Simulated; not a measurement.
# LiCoEr2, PBE: a self-consistent calculation at fixed positions

Program: an electronic-structure code (development build), plane waves with its own PAW datasets. The cell is a known structure type with other elements put in, at an estimated volume. It was generated, and needn't be a real material.

## Input

Lengths are in Å, energies in eV and positions fractional. Keys for the starting density, mixing and convergence are left out.

```yaml
crystal:
  lattice:
    - [1.75435688, 3.03863089, 0.0]
    - [-1.75435688, 3.03863089, 0.0]
    - [0.0, -2.02575426, 5.83702421]
  atoms:
    - { symbol: Li, position: [0.5, 0.5, 0.5], spin: 0.0 }
    - { symbol: Co, position: [0.0, 0.0, 0.0], spin: 3.0 }
    - { symbol: Er, position: [0.2592, 0.2592, 0.7776], spin: 3.0 }
    - { symbol: Er, position: [0.7408, 0.7408, 0.2224], spin: 3.0 }
kpoints:
  mp_grid: { grid: [6, 6, 3], shift: [0.0, 0.0, 0.5] }
magnetization:
  spin_polarized: true
scf:
  occupations: { method: gaussian, width: 0.0248 }
hamiltonian:
  pseudopotentials: { kind: paw }
  xc: pbe
basis:
  ecutwfc: 420
```

## Result

- Free energy: -29501.7274 eV per cell, -7375.4319 eV per atom (its zero depends on the PAW datasets)
- Energy extrapolated to zero smearing: -29501.7260 eV per cell
- Valence electrons: 64
- k-points at the start of the run: 56 (the crystal's symmetry wasn't imposed)
- Spin: collinear
- Total spin moment of the cell: about 5.3 μB

Electrons near each atom are the smooth valence density's integral over a sphere (radii in Å: Li 1.40, Co 1.39, Er 1.40). The spheres may overlap, only waves up to 11 Å⁻¹ are summed, and the values aren't ionic charges. The spin moments are the program's own, from other spheres that don't overlap.

| Atom | Electrons | Spin moment, μB |
|---|---|---|
| Li 1 | 3.22 | -0.02 |
| Co 2 | 17.53 | 0.14 |
| Er 3 | 20.48 | 2.60 |
| Er 4 | 20.48 | 2.60 |

Long-wave Fourier components of the smooth valence density, as its integral over the cell times exp(-iG·r), in electrons:

| h k l | d, Å | Re | Im |
|---|---|---|---|
| 0 0 1 | 5.837 | 19.8 | 0.00 |
| 0 1 0 | 2.994 | 9.22 | 0.01 |
| 1 0 0 | 2.994 | 9.22 | -0.01 |
| 1 1 -1 | 2.994 | 9.23 | 0.00 |
| 0 0 2 | 2.918 | -12.5 | 0.00 |
| 0 1 -1 | 2.871 | -13.8 | 0.00 |
| 1 0 -1 | 2.871 | -13.8 | 0.00 |
| 1 1 0 | 2.871 | -13.8 | 0.00 |
| 0 1 1 | 2.496 | 37.6 | 0.00 |
| 1 0 1 | 2.496 | 37.6 | 0.00 |
| 1 1 -2 | 2.496 | 37.6 | 0.00 |
| 0 1 -2 | 2.295 | 2.47 | 0.00 |
| 1 0 -2 | 2.295 | 2.47 | 0.00 |
| 1 1 1 | 2.295 | 2.47 | 0.00 |

This state isn't known to be the ground state. An open f shell has many self-consistent states, and a run often ends in a higher one.
